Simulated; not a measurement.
# O3SnCa, r2SCAN: a self-consistent calculation at fixed positions

Program: an electronic-structure code (development build), plane waves with its own PAW datasets. The cell is a known structure type with other elements put in, at an estimated volume. It was generated, and needn't be a real material.

## Input

Lengths are in Å, energies in eV and positions fractional. Keys for the starting density, mixing and convergence are left out.

```yaml
crystal:
  lattice:
    - [3.93374, 0.0, 0.0]
    - [0.0, 3.93374, 0.0]
    - [0.0, 0.0, 3.93374]
  atoms:
    - { symbol: O, position: [0.5, 0.0, 0.0] }
    - { symbol: O, position: [0.0, 0.5, 0.0] }
    - { symbol: O, position: [0.0, 0.0, 0.5] }
    - { symbol: Sn, position: [0.0, 0.0, 0.0] }
    - { symbol: Ca, position: [0.5, 0.5, 0.5] }
kpoints:
  mp_grid: { grid: [5, 5, 5], shift: [0.0, 0.0, 0.0] }
magnetization:
  spin_polarized: false
scf:
  occupations: { method: methfessel_paxton, width: 0.0211 }
  lower_state_search: "off"
hamiltonian:
  pseudopotentials: { kind: paw }
  xc: r2scan
basis:
  ecutwfc: 500
```

## Result

- Free energy: -9569.7537 eV per cell, -1913.9507 eV per atom (its zero depends on the PAW datasets)
- Energy extrapolated to zero smearing: -9569.7537 eV per cell
- Valence electrons: 42
- k-points at the start of the run: 10
- Spin: not polarised

Electrons near each atom are the smooth valence density's integral over a sphere (radii in Å: O 0.95, Sn 1.40, Ca 1.40). The spheres may overlap, only waves up to 11 Å⁻¹ are summed, and the values aren't ionic charges.

| Atom | Electrons |
|---|---|
| O 1 | 5.85 |
| O 2 | 5.85 |
| O 3 | 5.85 |
| Sn 4 | 13.34 |
| Ca 5 | 8.30 |

Long-wave Fourier components of the smooth valence density, as the integral over the cell of the density times exp(-iG·r), in electrons:

| h k l | d, Å | Re | Im |
|---|---|---|---|
| 0 0 1 | 3.934 | 8.18 | 0.00 |
| 0 1 0 | 3.934 | 8.18 | 0.00 |
| 1 0 0 | 3.934 | 8.18 | 0.00 |
| 0 1 1 | 2.782 | 8.41 | 0.00 |
| 0 1 -1 | 2.782 | 8.41 | 0.00 |
| 1 0 1 | 2.782 | 8.41 | 0.00 |
| 1 0 -1 | 2.782 | 8.41 | 0.00 |
| 1 1 0 | 2.782 | 8.41 | 0.00 |
| 1 -1 0 | 2.782 | 8.41 | 0.00 |
| 1 1 1 | 2.271 | -8.83 | 0.00 |
| 1 1 -1 | 2.271 | -8.83 | 0.00 |
| 1 -1 1 | 2.271 | -8.83 | 0.00 |
| 1 -1 -1 | 2.271 | -8.83 | 0.00 |
| 0 0 2 | 1.967 | 17.7 | 0.00 |

This state isn't known to be the ground state.
